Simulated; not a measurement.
# Y4, PBEsol: a self-consistent calculation at fixed positions

Program: an electronic-structure code (development build), plane waves with its own PAW datasets. The cell is a known structure type with other elements put in, then strained and with its atoms displaced. It was generated, and needn't be a real material.

## Input

Lengths are in Å, energies in eV and positions fractional. Keys for the starting density, mixing and convergence are left out.

```yaml
crystal:
  lattice:
    - [1.703009, 2.911576, 0.048329]
    - [-1.70186, 2.910913, 0.042527]
    - [0.018646, 0.168566, 10.718329]
  atoms:
    - { symbol: "Y", position: [0.990295, 0.995674, 0.001884] }
    - { symbol: "Y", position: [0.012023, 0.05254, 0.50373] }
    - { symbol: "Y", position: [0.334767, 0.40709, 0.263027] }
    - { symbol: "Y", position: [0.673786, 0.62925, 0.76819] }
kpoints:
  mp_grid: { grid: [6, 6, 2], shift: [0.5, 0.5, 0.5] }
magnetization:
  spin_polarized: false
scf:
  occupations: { method: fermi_dirac }
  lower_state_search: "off"
hamiltonian:
  pseudopotentials: { kind: paw }
  xc: pbesol
basis:
  ecutwfc: 420
```

## Result

- Free energy: -15179.8124 eV per cell, -3794.9531 eV per atom (its zero depends on the PAW datasets)
- Energy extrapolated to zero smearing: -15179.7229 eV per cell
- Valence electrons: 44
- k-points at the start of the run: 36
- Spin: not polarised

Electrons near each atom are the smooth valence density's integral over a sphere (radii in Å: Y 1.40). The spheres may overlap, only waves up to 11 Å⁻¹ are summed, and the values aren't ionic charges.

| Atom | Electrons |
|---|---|
| Y 1 | 9.09 |
| Y 2 | 9.06 |
| Y 3 | 9.06 |
| Y 4 | 9.08 |

Long-wave Fourier components of the smooth valence density, as its integral over the cell times exp(-iG·r), in electrons:

| h k l | d, Å | Re | Im |
|---|---|---|---|
| 0 0 1 | 10.714 | 0.34 | 0.09 |
| 0 0 2 | 5.357 | 0.32 | 2.74 |
| 0 0 3 | 3.571 | -0.57 | 0.40 |
| 1 0 0 | 2.939 | 5.23 | 0.06 |
| 0 1 0 | 2.938 | 2.17 | -0.62 |
| 1 1 0 | 2.910 | 7.74 | -1.27 |
| 1 0 1 | 2.848 | -8.56 | 1.81 |
| 0 1 1 | 2.843 | -5.96 | 3.13 |
| 1 1 1 | 2.831 | 9.67 | 0.12 |
| 0 1 -1 | 2.825 | 6.34 | 1.56 |
| 1 0 -1 | 2.821 | 8.37 | 1.22 |
| 1 1 -1 | 2.786 | -9.05 | 2.64 |
| 0 0 4 | 2.679 | 17.4 | -4.10 |
| 1 0 2 | 2.598 | 12.6 | -1.25 |

This state isn't known to be the ground state.
